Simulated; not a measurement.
# TaCs3, r2SCAN: a self-consistent calculation at fixed positions

Program: an electronic-structure code (development build), plane waves with its own PAW datasets. The cell is a known structure type with other elements put in, at an estimated volume. It was generated, and needn't be a real material.

## Input

Lengths are in Å, energies in eV and positions fractional. Keys for the starting density, mixing and convergence are left out.

```yaml
crystal:
  lattice:
    - [0.0, 5.284168, 0.0]
    - [5.284168, 0.0, 0.0]
    - [2.642084, 2.642084, -5.874186]
  atoms:
    - { symbol: Ta, position: [0.5, 0.5, 0.0] }
    - { symbol: Cs, position: [0.0, 0.0, 0.0] }
    - { symbol: Cs, position: [0.75, 0.25, 0.5] }
    - { symbol: Cs, position: [0.25, 0.75, 0.5] }
kpoints:
  mp_grid: { grid: [4, 4, 3], shift: [0.5, 0.5, 0.0] }
magnetization:
  spin_polarized: false
scf:
  occupations: { method: fermi_dirac }
  lower_state_search: "off"
hamiltonian:
  pseudopotentials: { kind: paw }
  xc: r2scan
basis:
  ecutwfc: 500
```

## Result

- Free energy: -26994.6940 eV per cell, -6748.6735 eV per atom (its zero depends on the PAW datasets)
- Energy extrapolated to zero smearing: -26994.5315 eV per cell
- Valence electrons: 40
- k-points at the start of the run: 16
- Spin: not polarised

Electrons near each atom are the smooth valence density's integral over a sphere (radii in Å: Ta 1.40, Cs 1.40). The spheres may overlap, only waves up to 11 Å⁻¹ are summed, and the values aren't ionic charges.

| Atom | Electrons |
|---|---|
| Ta 1 | 10.89 |
| Cs 2 | 6.71 |
| Cs 3 | 6.72 |
| Cs 4 | 6.72 |

Long-wave Fourier components of the smooth valence density, as its integral over the cell times exp(-iG·r), in electrons:

| h k l | d, Å | Re | Im |
|---|---|---|---|
| 0 0 1 | 5.874 | 4.36 | 0.00 |
| 0 1 0 | 4.819 | -4.22 | 0.00 |
| 0 1 1 | 4.819 | -4.22 | 0.00 |
| 1 0 0 | 4.819 | -4.22 | 0.00 |
| 1 0 1 | 4.819 | -4.22 | 0.00 |
| 1 1 1 | 3.736 | 3.77 | 0.00 |
| 1 -1 0 | 3.736 | 3.77 | 0.00 |
| 1 1 0 | 3.153 | 16.5 | 0.00 |
| 1 1 2 | 3.153 | 16.5 | 0.00 |
| 1 -1 1 | 3.153 | 16.5 | 0.00 |
| 1 -1 -1 | 3.153 | 16.5 | 0.00 |
| 0 1 2 | 3.146 | -3.48 | 0.00 |
| 0 1 -1 | 3.146 | -3.48 | 0.00 |
| 1 0 2 | 3.146 | -3.48 | 0.00 |

This state isn't known to be the ground state.
